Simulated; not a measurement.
# LaRbO2LuH2, r2SCAN: a self-consistent calculation at fixed positions

Program: an electronic-structure code (development build), plane waves with its own PAW datasets. The cell is a stack of two films. It was generated, and needn't be a real material.

## Input

Lengths are in Å, energies in eV and positions fractional. Keys for the starting density, mixing and convergence are left out.

```yaml
crystal:
  lattice:
    - [3.578849, -0.004077, -0.004768]
    - [-1.782421, -6.068592, 0.012806]
    - [-0.006984, -0.008888, 5.197357]
  atoms:
    - { symbol: La, position: [0.663291, 0.409217, 0.438976] }
    - { symbol: Rb, position: [0.404028, 0.883776, 0.107278] }
    - { symbol: O, position: [0.237769, 0.577939, 0.5914] }
    - { symbol: O, position: [0.038437, 0.20162, 0.222307] }
    - { symbol: Lu, position: [0.321306, 0.333199, 0.880312] }
    - { symbol: H, position: [0.810084, 0.201112, 0.668836] }
    - { symbol: H, position: [0.126591, 0.945206, 0.830752] }
kpoints:
  mp_grid: { grid: [5, 3, 4], shift: [0.5, 0.0, 0.5] }
magnetization:
  spin_polarized: false
scf:
  occupations: { method: fermi_dirac }
  lower_state_search: "off"
hamiltonian:
  pseudopotentials: { kind: paw }
  xc: r2scan
basis:
  ecutwfc: 500
```

## Result

- Free energy: -25456.2863 eV per cell, -3636.6123 eV per atom (its zero depends on the PAW datasets)
- Energy extrapolated to zero smearing: -25456.2420 eV per cell
- Valence electrons: 59
- k-points at the start of the run: 30
- Spin: not polarised

Electrons near each atom are the smooth valence density's integral over a sphere (radii in Å: La 1.40, Rb 1.40, O 0.95, Lu 1.40, H 0.66). The spheres may overlap, only waves up to 11 Å⁻¹ are summed, and the values aren't ionic charges.

| Atom | Electrons |
|---|---|
| La 1 | 8.68 |
| Rb 2 | 7.64 |
| O 3 | 5.75 |
| O 4 | 5.71 |
| Lu 5 | 23.24 |
| H 6 | 0.72 |
| H 7 | 0.67 |

Long-wave Fourier components of the smooth valence density, as its integral over the cell times exp(-iG·r), in electrons:

| h k l | d, Å | Re | Im |
|---|---|---|---|
| 0 1 0 | 6.071 | -14.8 | -22.4 |
| 0 0 1 | 5.197 | 10.2 | 7.07 |
| 0 1 1 | 3.955 | 12.1 | -19.4 |
| 0 1 -1 | 3.941 | -1.87 | 1.45 |
| 1 0 0 | 3.435 | -8.46 | -21.0 |
| 1 -1 0 | 3.431 | 13.1 | 5.14 |
| 0 2 0 | 3.035 | -7.60 | 16.8 |
| 1 -1 -1 | 2.868 | 12.1 | -8.45 |
| 1 0 -1 | 2.868 | -16.7 | -7.19 |
| 1 0 1 | 2.864 | 5.96 | -18.2 |
| 1 -1 1 | 2.858 | 12.1 | 11.8 |
| 1 1 0 | 2.684 | -3.52 | 7.52 |
| 1 -2 0 | 2.678 | -9.00 | 18.8 |
| 0 2 1 | 2.625 | -15.4 | 11.2 |

This state isn't known to be the ground state.
